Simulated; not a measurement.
# ReCuO6Sr2, PBE +U: a self-consistent calculation at fixed positions

Program: an electronic-structure code (development build), plane waves with its own PAW datasets. The cell is a known structure type with other elements put in, then strained and with its atoms displaced. It was generated, and needn't be a real material.

## Input

Lengths are in Å, energies in eV and positions fractional. Keys for the starting density, mixing and convergence are left out.

```yaml
crystal:
  lattice:
    - [-0.013344, 5.521805, -0.114272]
    - [5.417326, -0.013344, 0.037003]
    - [2.675573, 2.835814, -3.990536]
  atoms:
    - { symbol: Re, position: [0.526543, 0.508955, 0.964945], spin: 2.0 }
    - { symbol: Cu, position: [0.987075, 0.959114, 0.008664], spin: 1.0 }
    - { symbol: O, position: [0.22941, 0.255282, 0.987504], spin: 0.0 }
    - { symbol: O, position: [0.295747, 0.770463, 0.96274], spin: 0.0 }
    - { symbol: O, position: [0.787299, 0.708242, 0.021935], spin: 0.0 }
    - { symbol: O, position: [0.676611, 0.225101, 0.023825], spin: 0.0 }
    - { symbol: O, position: [0.286143, 0.293899, 0.459214], spin: 0.0 }
    - { symbol: O, position: [0.725333, 0.738824, 0.513009], spin: 0.0 }
    - { symbol: Sr, position: [0.776811, 0.275566, 0.4543], spin: 0.0 }
    - { symbol: Sr, position: [0.237719, 0.771639, 0.515351], spin: 0.0 }
kpoints:
  mp_grid: { grid: [4, 4, 5], shift: [0.5, 0.5, 0.5] }
magnetization:
  spin_polarized: true
scf:
  occupations: { method: fermi_dirac }
hamiltonian:
  pseudopotentials: { kind: paw }
  xc: pbe
  hubbard:
    projectors: all-electron-ortho-atomic
    sites:
      - { species: Cu, l: d, u_eff: 5.18 }
      - { species: Re, l: d, u_eff: 1.33 }
      - { species: O, l: p, u_eff: 0.0 }
    v: [{ species: [Cu, O], l: [d, p], v: 1.54, r_cut: 2.034 }]
basis:
  ecutwfc: 420
```

## Result

- Free energy: -27986.6312 eV per cell, -2798.6631 eV per atom (its zero depends on the PAW datasets)
- Energy extrapolated to zero smearing: -27986.6033 eV per cell
- Valence electrons: 90
- k-points at the start of the run: 40
- Spin: collinear
- Total spin moment of the cell: about 0.0 μB

Electrons near each atom are the smooth valence density's integral over a sphere (radii in Å: Re 1.40, Cu 1.40, O 0.95, Sr 1.40). The spheres may overlap, only waves up to 11 Å⁻¹ are summed, and the values aren't ionic charges. The spin moments are the program's own, from other spheres that don't overlap.

| Atom | Electrons | Spin moment, μB |
|---|---|---|
| Re 1 | 15.11 | -0.25 |
| Cu 2 | 19.69 | 0.51 |
| O 3 | 5.69 | 0.03 |
| O 4 | 5.76 | 0.03 |
| O 5 | 5.85 | 0.04 |
| O 6 | 5.88 | 0.01 |
| O 7 | 5.71 | -0.01 |
| O 8 | 5.84 | -0.04 |
| Sr 9 | 8.12 | 0.00 |
| Sr 10 | 8.12 | -0.01 |

Long-wave Fourier components of the smooth valence density, as its integral over the cell times exp(-iG·r), in electrons:

| h k l | d, Å | Re | Im |
|---|---|---|---|
| 1 0 1 | 4.614 | 7.95 | -0.59 |
| 0 1 0 | 4.495 | 3.03 | 4.81 |
| 0 1 1 | 4.440 | 2.20 | 1.73 |
| 1 0 0 | 4.438 | 3.44 | 2.50 |
| 0 0 1 | 3.949 | 24.0 | -0.58 |
| 1 -1 0 | 3.874 | 23.6 | -6.75 |
| 1 1 1 | 3.857 | 22.6 | 6.11 |
| 1 -1 1 | 2.821 | 20.2 | -4.56 |
| 1 1 2 | 2.786 | 20.5 | 6.03 |
| 2 0 1 | 2.759 | 23.2 | 0.34 |
| 1 1 0 | 2.733 | 19.1 | 2.73 |
| 1 -1 -1 | 2.714 | 20.4 | -5.13 |
| 0 2 1 | 2.708 | 19.2 | 2.09 |
| 1 0 2 | 2.415 | 9.32 | -2.43 |

This state isn't known to be the ground state.
